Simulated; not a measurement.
# Li5O4Sb, a composed functional: a self-consistent calculation at fixed positions

Program: an electronic-structure code (development build), plane waves with its own PAW datasets. The cell is a crystal's, with a point defect. It was generated, and needn't be a real material.

## Input

Lengths are in Å, energies in eV and positions fractional. Keys for the starting density, mixing and convergence are left out.

```yaml
crystal:
  lattice:
    - [-0.00589, 3.834036, -0.016579]
    - [4.64602, -1.924206, 0.00844]
    - [1.804261, 0.019991, -5.289044]
  atoms:
    - { symbol: Li, position: [0.309137, 0.589917, 0.85264] }
    - { symbol: Li, position: [0.686901, 0.400012, 0.148679] }
    - { symbol: O, position: [0.874818, 0.701117, 0.830794] }
    - { symbol: Sb, position: [0.958601, 0.023595, 0.967254] }
    - { symbol: O, position: [0.140055, 0.301964, 0.666663] }
    - { symbol: O, position: [0.866592, 0.689245, 0.342809] }
    - { symbol: Li, position: [0.958782, 0.988456, 0.497825] }
    - { symbol: Li, position: [0.284971, 0.584562, 0.373317] }
    - { symbol: Li, position: [0.72553, 0.438251, 0.671964] }
    - { symbol: O, position: [0.482714, 0.022726, 0.005892] }
kpoints:
  mp_grid: { grid: [5, 4, 4], shift: [0.0, 0.5, 0.0] }
magnetization:
  spin_polarized: false
scf:
  occupations: { method: cold, width: 0.0111 }
  lower_state_search: "off"
hamiltonian:
  pseudopotentials: { kind: paw }
  xc: { exchange: r2scan, correlation: pbesol }
basis:
  ecutwfc: 500
```

## Result

- Free energy: -9820.7253 eV per cell, -982.0725 eV per atom (its zero depends on the PAW datasets)
- Energy extrapolated to zero smearing: -9820.7253 eV per cell
- Valence electrons: 54
- k-points at the start of the run: 40
- Spin: not polarised

Electrons near each atom are the smooth valence density's integral over a sphere (radii in Å: Li 1.40, O 0.95, Sb 1.40). The spheres may overlap, only waves up to 11 Å⁻¹ are summed, and the values aren't ionic charges.

| Atom | Electrons |
|---|---|
| Li 1 | 3.72 |
| Li 2 | 3.54 |
| O 3 | 5.92 |
| Sb 4 | 14.54 |
| O 5 | 6.01 |
| O 6 | 5.79 |
| Li 7 | 3.71 |
| Li 8 | 4.10 |
| Li 9 | 4.64 |
| O 10 | 5.95 |

Long-wave Fourier components of the smooth valence density, as its integral over the cell times exp(-iG·r), in electrons:

| h k l | d, Å | Re | Im |
|---|---|---|---|
| 0 0 1 | 5.289 | 12.0 | 7.52 |
| 0 1 0 | 4.394 | 5.23 | 2.82 |
| 0 1 1 | 4.091 | 18.6 | -0.69 |
| 1 -1 0 | 3.522 | 11.6 | -1.60 |
| 1 0 0 | 3.507 | 14.6 | 5.84 |
| 1 0 1 | 3.126 | 2.44 | 7.85 |
| 1 -1 -1 | 3.111 | 4.49 | -4.08 |
| 0 1 -1 | 2.945 | 8.89 | -0.72 |
| 1 -1 1 | 2.780 | -3.47 | 3.85 |
| 1 0 -1 | 2.754 | -2.45 | -1.55 |
| 0 1 2 | 2.680 | 3.09 | -1.68 |
| 0 0 2 | 2.644 | 5.16 | 6.80 |
| 1 -2 -1 | 2.367 | 4.12 | 3.73 |
| 1 1 1 | 2.365 | 5.15 | -0.61 |

This state isn't known to be the ground state.
